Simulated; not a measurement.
# I8Pd4, PBE: a self-consistent calculation at fixed positions

Program: an electronic-structure code (development build), plane waves with its own PAW datasets. The cell is disordered. It was generated, and needn't be a real material.

## Input

Lengths are in Å, energies in eV and positions fractional. Keys for the starting density, mixing and convergence are left out.

```yaml
crystal:
  lattice:
    - [6.804204, 1.331269, 0.270178]
    - [-0.270396, 8.254912, 0.09804]
    - [-0.662305, -0.710431, 7.079605]
  atoms:
    - { symbol: I, position: [0.392067, 0.691021, 0.532755] }
    - { symbol: I, position: [0.800775, 0.485607, 0.397073] }
    - { symbol: I, position: [0.847095, 0.495963, 0.946704] }
    - { symbol: I, position: [0.990878, 0.793091, 0.753878] }
    - { symbol: I, position: [0.359772, 0.990569, 0.164215] }
    - { symbol: I, position: [0.24702, 0.384823, 0.269176] }
    - { symbol: I, position: [0.876382, 0.104227, 0.500215] }
    - { symbol: I, position: [0.021271, 0.769403, 0.235288] }
    - { symbol: Pd, position: [0.89918, 0.117721, 0.047961] }
    - { symbol: Pd, position: [0.382287, 0.613032, 0.971394] }
    - { symbol: Pd, position: [0.552229, 0.003322, 0.762073] }
    - { symbol: Pd, position: [0.207947, 0.31331, 0.704621] }
kpoints:
  mp_grid: { grid: [3, 3, 3], shift: [0.0, 0.5, 0.0] }
magnetization:
  spin_polarized: false
scf:
  occupations: { method: fermi_dirac }
  lower_state_search: "off"
hamiltonian:
  pseudopotentials: { kind: paw }
  xc: pbe
basis:
  ecutwfc: 420
```

## Result

- Free energy: -87986.7657 eV per cell, -7332.2305 eV per atom (its zero depends on the PAW datasets)
- Energy extrapolated to zero smearing: -87986.5120 eV per cell
- Valence electrons: 208
- k-points at the start of the run: 14
- Spin: not polarised

Electrons near each atom are the smooth valence density's integral over a sphere (radii in Å: I 1.40, Pd 1.40). The spheres may overlap, only waves up to 11 Å⁻¹ are summed, and the values aren't ionic charges.

| Atom | Electrons |
|---|---|
| I 1 | 14.94 |
| I 2 | 14.95 |
| I 3 | 14.96 |
| I 4 | 14.95 |
| I 5 | 14.94 |
| I 6 | 14.97 |
| I 7 | 14.93 |
| I 8 | 14.97 |
| Pd 9 | 16.85 |
| Pd 10 | 16.86 |
| Pd 11 | 16.83 |
| Pd 12 | 16.84 |

Long-wave Fourier components of the smooth valence density, as the integral over the cell of the density times exp(-iG·r), in electrons:

| h k l | d, Å | Re | Im |
|---|---|---|---|
| 0 1 0 | 8.131 | -4.45 | 8.07 |
| 0 0 1 | 7.108 | 8.54 | 1.25 |
| 1 0 0 | 6.837 | 22.9 | -12.0 |
| 1 1 0 | 5.685 | 4.98 | 1.77 |
| 0 1 -1 | 5.560 | 5.19 | -3.92 |
| 0 1 1 | 5.165 | 0.37 | 10.8 |
| 1 0 -1 | 5.079 | 5.97 | 9.05 |
| 1 -1 0 | 4.874 | -9.64 | 20.5 |
| 1 0 1 | 4.789 | -5.40 | -12.6 |
| 1 1 -1 | 4.676 | 10.1 | 11.1 |
| 1 1 1 | 4.236 | -9.13 | -14.1 |
| 0 2 0 | 4.065 | 17.5 | -12.6 |
| 1 -1 1 | 4.025 | -22.0 | -6.73 |
| 1 -1 -1 | 4.015 | 9.78 | -6.72 |

This state isn't known to be the ground state.
